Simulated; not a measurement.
# Cd3Nb, PBEsol: a self-consistent calculation at fixed positions

Program: an electronic-structure code (development build), plane waves with its own PAW datasets. The cell is a crystal's, with a point defect. It was generated, and needn't be a real material.

## Input

Lengths are in Å, energies in eV and positions fractional. Keys for the starting density, mixing and convergence are left out.

```yaml
crystal:
  lattice:
    - [4.289031, 0.029183, 0.026075]
    - [0.029183, 4.335251, -0.10088]
    - [0.026075, -0.10088, 4.178645]
  atoms:
    - { symbol: Cd, position: [0.073636, 0.535222, 0.432976] }
    - { symbol: Cd, position: [0.54314, 0.02102, 0.442155] }
    - { symbol: Nb, position: [0.508668, 0.486902, 0.01889] }
    - { symbol: Cd, position: [0.008935, 0.994637, 0.992197] }
kpoints:
  mp_grid: { grid: [4, 4, 4], shift: [0.0, 0.0, 0.0] }
magnetization:
  spin_polarized: false
scf:
  occupations: { method: gaussian, width: 0.1105 }
  lower_state_search: "off"
hamiltonian:
  pseudopotentials: { kind: paw }
  xc: pbesol
basis:
  ecutwfc: 420
```

## Result

- Free energy: -29046.2827 eV per cell, -7261.5707 eV per atom (its zero depends on the PAW datasets)
- Energy extrapolated to zero smearing: -29046.2788 eV per cell
- Valence electrons: 73
- k-points at the start of the run: 36
- Spin: not polarised

Electrons near each atom are the smooth valence density's integral over a sphere (radii in Å: Cd 1.40, Nb 1.40). The spheres may overlap, only waves up to 11 Å⁻¹ are summed, and the values aren't ionic charges.

| Atom | Electrons |
|---|---|
| Cd 1 | 19.01 |
| Cd 2 | 18.96 |
| Nb 3 | 11.24 |
| Cd 4 | 18.92 |

Long-wave Fourier components of the smooth valence density, as the integral over the cell of the density times exp(-iG·r), in electrons:

| h k l | d, Å | Re | Im |
|---|---|---|---|
| 0 1 0 | 4.331 | 7.23 | 1.20 |
| 1 0 0 | 4.288 | 5.83 | -3.31 |
| 0 0 1 | 4.175 | -4.60 | -12.6 |
| 0 1 -1 | 3.080 | 5.85 | -3.32 |
| 1 1 0 | 3.069 | -2.61 | 13.9 |
| 1 -1 0 | 3.026 | -6.38 | 2.99 |
| 1 0 1 | 3.011 | 6.83 | 2.90 |
| 1 0 -1 | 2.973 | 9.02 | 0.52 |
| 0 1 1 | 2.937 | 6.81 | 0.96 |
| 1 1 -1 | 2.502 | 30.5 | -18.5 |
| 1 -1 1 | 2.501 | 39.6 | 2.85 |
| 1 1 1 | 2.444 | 38.9 | -3.59 |
| 1 -1 -1 | 2.402 | 34.7 | -13.9 |
| 0 2 0 | 2.166 | 33.1 | -5.58 |

This state isn't known to be the ground state.
